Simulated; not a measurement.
# Os4Na4, HSE06: a self-consistent calculation at fixed positions

Program: an electronic-structure code (development build), plane waves with its own PAW datasets. The cell is a known structure type with other elements put in, at an estimated volume. It was generated, and needn't be a real material.

## Input

Lengths are in Å, energies in eV and positions fractional. Keys for the starting density, mixing and convergence are left out.

```yaml
crystal:
  lattice:
    - [6.502828, 0.0, 0.0]
    - [0.0, 5.809165, 0.0]
    - [0.0, 0.0, 3.613257]
  atoms:
    - { symbol: Os, position: [0.192, 0.01, 0.25] }
    - { symbol: Os, position: [0.808, 0.99, 0.75] }
    - { symbol: Os, position: [0.692, 0.49, 0.75] }
    - { symbol: Os, position: [0.308, 0.51, 0.25] }
    - { symbol: Na, position: [0.59, 0.185, 0.25] }
    - { symbol: Na, position: [0.41, 0.815, 0.75] }
    - { symbol: Na, position: [0.09, 0.315, 0.75] }
    - { symbol: Na, position: [0.91, 0.685, 0.25] }
kpoints:
  mp_grid: { grid: [2, 2, 4], shift: [0, 0, 0] }
magnetization:
  spin_polarized: false
scf:
  occupations: { method: fermi_dirac }
hamiltonian:
  pseudopotentials: { kind: paw }
  xc: hse06
basis:
  ecutwfc: 420
```

## Result

The hybrid ran on the mesh above. Its free energy and density were then corrected to a 3×3×5 mesh, by adding the change that a PBE run showed between the two meshes.

- Free energy: -51469.2814 eV per cell, -6433.6602 eV per atom (its zero depends on the PAW datasets)
- Valence electrons: 100
- k-points at the start of the run: 12
- Spin: not polarised

Electrons near each atom are the smooth valence density's integral over a sphere (radii in Å: Os 1.40, Na 1.40). The spheres may overlap, only waves up to 11 Å⁻¹ are summed, and the values aren't ionic charges.

| Atom | Electrons |
|---|---|
| Os 1 | 14.54 |
| Os 2 | 14.54 |
| Os 3 | 14.54 |
| Os 4 | 14.54 |
| Na 5 | 8.98 |
| Na 6 | 8.98 |
| Na 7 | 8.98 |
| Na 8 | 8.98 |

Long-wave Fourier components of the smooth valence density, as its integral over the cell times exp(-iG·r), in electrons:

| h k l | d, Å | Re | Im |
|---|---|---|---|
| 1 1 0 | 4.332 | 7.06 | 0.00 |
| 1 -1 0 | 4.332 | 7.06 | 0.00 |
| 2 0 0 | 3.251 | -17.6 | 0.00 |
| 1 0 1 | 3.158 | -20.9 | 0.00 |
| 1 0 -1 | 3.158 | 20.9 | 0.00 |
| 0 2 0 | 2.905 | 16.5 | 0.00 |
| 2 1 0 | 2.837 | -23.0 | 0.00 |
| 2 -1 0 | 2.837 | 23.0 | 0.00 |
| 1 1 1 | 2.775 | 19.1 | 0.00 |
| 1 1 -1 | 2.775 | -19.1 | 0.00 |
| 1 -1 1 | 2.775 | -19.1 | 0.00 |
| 1 -1 -1 | 2.775 | 19.1 | 0.00 |
| 1 2 0 | 2.652 | 6.21 | 0.00 |
| 1 -2 0 | 2.652 | -6.21 | 0.00 |

This state isn't known to be the ground state.
